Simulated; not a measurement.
# Cs2In4H6, r2SCAN: a self-consistent calculation at fixed positions

Program: an electronic-structure code (development build), plane waves with its own PAW datasets. The cell is a known structure type with other elements put in, then strained and with its atoms displaced. It was generated, and needn't be a real material.

## Input

Lengths are in Å, energies in eV and positions fractional. Keys for the starting density, mixing and convergence are left out.

```yaml
crystal:
  lattice:
    - [-0.000557, 4.989801, -0.001133]
    - [4.993486, -0.000557, 0.003879]
    - [2.489618, 2.496621, -8.818135]
  atoms:
    - { symbol: Cs, position: [0.87674, 0.131494, 0.742969] }
    - { symbol: Cs, position: [0.113512, 0.884735, 0.263281] }
    - { symbol: In, position: [0.709923, 0.460304, 0.088462] }
    - { symbol: In, position: [0.466421, 0.70491, 0.586793] }
    - { symbol: In, position: [0.310453, 0.533738, 0.921656] }
    - { symbol: In, position: [0.560008, 0.277762, 0.405588] }
    - { symbol: H, position: [0.620186, 0.358392, 0.258827] }
    - { symbol: H, position: [0.392958, 0.618485, 0.747193] }
    - { symbol: H, position: [0.527768, 0.487562, 0.990118] }
    - { symbol: H, position: [0.519853, 0.028124, 0.507793] }
    - { symbol: H, position: [0.004975, 0.507996, 0.009097] }
    - { symbol: H, position: [0.513386, 0.524189, 0.491963] }
kpoints:
  mp_grid: { grid: [4, 4, 2], shift: [0.5, 0.5, 0.5] }
magnetization:
  spin_polarized: false
scf:
  occupations: { method: fermi_dirac }
  lower_state_search: "off"
hamiltonian:
  pseudopotentials: { kind: paw }
  xc: r2scan
basis:
  ecutwfc: 500
```

## Result

- Free energy: -33892.8324 eV per cell, -2824.4027 eV per atom (its zero depends on the PAW datasets)
- Energy extrapolated to zero smearing: -33892.7747 eV per cell
- Valence electrons: 76
- k-points at the start of the run: 16
- Spin: not polarised

Electrons near each atom are the smooth valence density's integral over a sphere (radii in Å: Cs 1.40, In 1.40, H 0.66). The spheres may overlap, only waves up to 11 Å⁻¹ are summed, and the values aren't ionic charges.

| Atom | Electrons |
|---|---|
| Cs 1 | 6.72 |
| Cs 2 | 6.73 |
| In 3 | 12.41 |
| In 4 | 12.41 |
| In 5 | 12.36 |
| In 6 | 12.59 |
| H 7 | 1.09 |
| H 8 | 0.96 |
| H 9 | 1.03 |
| H 10 | 1.01 |
| H 11 | 0.94 |
| H 12 | 0.92 |

Long-wave Fourier components of the smooth valence density, as its integral over the cell times exp(-iG·r), in electrons:

| h k l | d, Å | Re | Im |
|---|---|---|---|
| 0 0 1 | 8.819 | -0.51 | -1.13 |
| 0 1 0 | 4.807 | -19.2 | -1.12 |
| 0 1 1 | 4.803 | -21.7 | -0.78 |
| 1 0 1 | 4.802 | 18.4 | -1.88 |
| 1 0 0 | 4.801 | -20.3 | 2.61 |
| 0 0 2 | 4.410 | 9.62 | 0.24 |
| 0 1 -1 | 3.809 | -6.78 | -0.03 |
| 1 0 2 | 3.805 | -5.76 | -1.09 |
| 1 0 -1 | 3.804 | 3.97 | -0.45 |
| 0 1 2 | 3.803 | -5.12 | 2.45 |
| 1 -1 0 | 3.530 | 0.80 | -0.11 |
| 1 1 1 | 3.529 | 0.97 | -0.07 |
| 1 -1 1 | 3.279 | -23.1 | 1.26 |
| 1 1 0 | 3.277 | 25.0 | -0.72 |

This state isn't known to be the ground state.
